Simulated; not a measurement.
# H2, PBE: a self-consistent calculation at fixed positions

Program: an electronic-structure code (development build), plane waves with its own PAW datasets. The cell is a known structure type with other elements put in, then strained and with its atoms displaced. It was generated, and needn't be a real material.

## Input

Lengths are in Å, energies in eV and positions fractional. Keys for the starting density, mixing and convergence are left out.

```yaml
crystal:
  lattice:
    - [2.587698, -0.013864, 0.017361]
    - [-1.305856, 2.285878, -0.002575]
    - [0.028373, 0.011521, 4.146616]
  atoms:
    - { symbol: H, position: [0.318372, 0.675719, 0.214247] }
    - { symbol: H, position: [0.763143, 0.335081, 0.745757] }
kpoints:
  mp_grid: { grid: [8, 8, 4], shift: [0.0, 0.5, 0.0] }
magnetization:
  spin_polarized: false
scf:
  occupations: { method: fermi_dirac }
  lower_state_search: "off"
hamiltonian:
  pseudopotentials: { kind: paw }
  xc: pbe
basis:
  ecutwfc: 420
```

## Result

- Free energy: -27.2202 eV per cell, -13.6101 eV per atom (its zero depends on the PAW datasets)
- Energy extrapolated to zero smearing: -27.2070 eV per cell
- Valence electrons: 2
- k-points at the start of the run: 128
- Spin: not polarised

Electrons near each atom are the smooth valence density's integral over a sphere (radii in Å: H 0.66). The spheres may overlap, only waves up to 11 Å⁻¹ are summed, and the values aren't ionic charges.

| Atom | Electrons |
|---|---|
| H 1 | 0.38 |
| H 2 | 0.38 |

Long-wave Fourier components of the smooth valence density, as its integral over the cell times exp(-iG·r), in electrons:

| h k l | d, Å | Re | Im |
|---|---|---|---|
| 0 0 1 | 4.146 | 0.15 | 0.02 |
| 0 1 0 | 2.279 | -0.34 | 0.01 |
| 1 -1 0 | 2.260 | -0.54 | 0.12 |
| 1 0 0 | 2.240 | -0.10 | 0.03 |
| 0 0 2 | 2.073 | -0.55 | -0.14 |
| 0 1 1 | 2.002 | 0.44 | 0.04 |
| 0 1 -1 | 1.992 | -0.49 | 0.08 |
| 1 -1 1 | 1.992 | 0.28 | -0.03 |
| 1 0 1 | 1.983 | -0.53 | 0.07 |
| 1 -1 -1 | 1.977 | -0.36 | 0.13 |
| 1 0 -1 | 1.959 | 0.47 | -0.19 |
| 0 1 2 | 1.538 | 0.21 | 0.05 |
| 1 -1 2 | 1.535 | 0.29 | 0.01 |
| 0 1 -2 | 1.529 | 0.09 | -0.03 |

This state isn't known to be the ground state.
